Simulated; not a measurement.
# O6BiSb2F, PBE: a self-consistent calculation at fixed positions

Program: an electronic-structure code (development build), plane waves with its own PAW datasets. The cell is a crystal's, with a point defect. It was generated, and needn't be a real material.

## Input

Lengths are in Å, energies in eV and positions fractional. Keys for the starting density, mixing and convergence are left out.

```yaml
crystal:
  lattice:
    - [2.535056, 4.558703, -0.035862]
    - [-2.80233, 4.713014, -0.284669]
    - [0.252497, -0.187803, 5.322279]
  atoms:
    - { symbol: O, position: [0.396544, 0.583374, 0.307396] }
    - { symbol: O, position: [0.991427, 0.423973, 0.296589] }
    - { symbol: O, position: [0.609644, 0.015946, 0.310924] }
    - { symbol: O, position: [0.001225, 0.608419, 0.730786] }
    - { symbol: O, position: [0.602891, 0.367765, 0.69044] }
    - { symbol: O, position: [0.375183, 0.992178, 0.703597] }
    - { symbol: Bi, position: [0.982226, 0.01927, 0.005025] }
    - { symbol: Sb, position: [0.332589, 0.331074, 0.509409] }
    - { symbol: Sb, position: [0.653889, 0.694701, 0.486971] }
    - { symbol: F, position: [0.031511, 0.965721, 0.505954] }
kpoints:
  mp_grid: { grid: [4, 4, 4], shift: [0.5, 0.5, 0.0] }
magnetization:
  spin_polarized: false
scf:
  occupations: { method: gaussian, width: 0.0298 }
  lower_state_search: "off"
hamiltonian:
  pseudopotentials: { kind: paw }
  xc: pbe
basis:
  ecutwfc: 420
```

## Result

- Free energy: -29569.9608 eV per cell, -2956.9961 eV per atom (its zero depends on the PAW datasets)
- Energy extrapolated to zero smearing: -29569.9608 eV per cell
- Valence electrons: 88
- k-points at the start of the run: 32
- Spin: not polarised

Electrons near each atom are the smooth valence density's integral over a sphere (radii in Å: O 0.95, Bi 1.40, Sb 1.40, F 0.96). The spheres may overlap, only waves up to 11 Å⁻¹ are summed, and the values aren't ionic charges.

| Atom | Electrons |
|---|---|
| O 1 | 5.77 |
| O 2 | 5.84 |
| O 3 | 5.86 |
| O 4 | 5.74 |
| O 5 | 5.80 |
| O 6 | 5.79 |
| Bi 7 | 12.28 |
| Sb 8 | 14.60 |
| Sb 9 | 14.17 |
| F 10 | 6.71 |

Long-wave Fourier components of the smooth valence density, as its integral over the cell times exp(-iG·r), in electrons:

| h k l | d, Å | Re | Im |
|---|---|---|---|
| 0 0 1 | 5.296 | -28.9 | 0.01 |
| 0 1 0 | 4.716 | 1.04 | 0.15 |
| 1 1 0 | 4.622 | -0.65 | 2.73 |
| 1 0 0 | 4.505 | -0.85 | -0.71 |
| 0 1 -1 | 3.741 | 11.9 | -3.59 |
| 1 1 -1 | 3.602 | 14.5 | -1.44 |
| 1 0 1 | 3.510 | 18.7 | 2.76 |
| 1 1 1 | 3.374 | 13.3 | -0.70 |
| 1 0 -1 | 3.358 | 13.8 | 1.83 |
| 0 1 1 | 3.338 | 12.6 | -0.71 |
| 1 2 0 | 2.729 | 19.5 | -4.15 |
| 1 -1 0 | 2.657 | 15.3 | -0.24 |
| 0 0 2 | 2.648 | 7.61 | 1.35 |
| 2 1 0 | 2.607 | 14.3 | -0.86 |

This state isn't known to be the ground state.
